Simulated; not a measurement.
# Sr2Fe2O4, PBE +U: a self-consistent calculation at fixed positions

Program: an electronic-structure code (development build), plane waves with its own PAW datasets. The cell is a slab in vacuum. It was generated, and needn't be a real material.

## Input

Lengths are in Å, energies in eV and positions fractional. Keys for the starting density, mixing and convergence are left out.

```yaml
crystal:
  lattice:
    - [5.292508, 0.0, 0.0]
    - [-0.011272, -3.993603, 0.0]
    - [0.0, 0.0, 21.11436]
  atoms:
    - { symbol: Sr, position: [0.657447, 0.491199, 0.4066378] }
    - { symbol: Sr, position: [0.998288, 0.51269, 0.53030037] }
    - { symbol: Fe, position: [0.092962, 0.970336, 0.40256963], spin: 0.89 }
    - { symbol: Fe, position: [0.533769, 0.037816, 0.53651579], spin: -0.89 }
    - { symbol: O, position: [0.807182, 0.974611, 0.46483422] }
    - { symbol: O, position: [0.306651, 0.99602, 0.59743038] }
    - { symbol: O, position: [0.147462, 0.533022, 0.41969318] }
    - { symbol: O, position: [0.575138, 0.53477, 0.52165619] }
kpoints:
  mp_grid: { grid: [4, 5, 1], shift: [0.5, 0.5, 0.0] }
magnetization:
  spin_polarized: true
scf:
  occupations: { method: fermi_dirac, width: 0.0435 }
  lower_state_search: "off"
hamiltonian:
  pseudopotentials: { kind: paw }
  xc: pbe
  hubbard:
    projectors: all-electron-ortho-atomic
    sites: [{ species: Fe, l: d, u: 3.56, j: 0.75 }]
efield:
  axis: 3
  dipole_correction: true
basis:
  ecutwfc: 420
```

## Result

- Free energy: -18317.8277 eV per cell, -2289.7285 eV per atom (its zero depends on the PAW datasets)
- Valence electrons: 76
- Spin: collinear
- Total spin moment of the cell: about 0.0 μB

Electrons near each atom are the smooth valence density's integral over a sphere (radii in Å: Sr 1.40, Fe 1.40, O 0.95). The spheres may overlap, only waves up to 11 Å⁻¹ are summed, and the values aren't ionic charges. The spin moments are the program's own, from other spheres that don't overlap.

| Atom | Electrons | Spin moment, μB |
|---|---|---|
| Sr 1 | 8.14 | -0.01 |
| Sr 2 | 8.16 | 0.00 |
| Fe 3 | 15.73 | 2.61 |
| Fe 4 | 15.94 | -2.44 |
| O 5 | 5.69 | 0.05 |
| O 6 | 5.52 | -0.15 |
| O 7 | 5.66 | 0.05 |
| O 8 | 5.66 | 0.01 |

Long-wave Fourier components of the smooth valence density, as its integral over the cell times exp(-iG·r), in electrons:

| h k l | d, Å | Re | Im |
|---|---|---|---|
| 0 0 1 | 21.114 | -68.0 | -8.95 |
| 0 0 2 | 10.557 | 47.3 | 13.1 |
| 0 0 3 | 7.038 | -21.6 | -10.2 |
| 1 0 0 | 5.293 | -0.25 | -0.71 |
| 0 0 4 | 5.279 | -0.51 | 1.16 |
| 1 0 1 | 5.134 | 1.47 | -11.2 |
| 1 0 -1 | 5.134 | 1.69 | 9.20 |
| 1 0 2 | 4.731 | -4.59 | 22.7 |
| 1 0 -2 | 4.731 | -5.36 | -12.0 |
| 1 0 3 | 4.230 | 8.12 | -30.2 |
| 1 0 -3 | 4.230 | 9.71 | 9.40 |
| 0 0 5 | 4.223 | 13.3 | 10.6 |
| 0 1 0 | 3.994 | 13.1 | 2.72 |
| 0 1 1 | 3.924 | -8.93 | -0.87 |

This state isn't known to be the ground state.
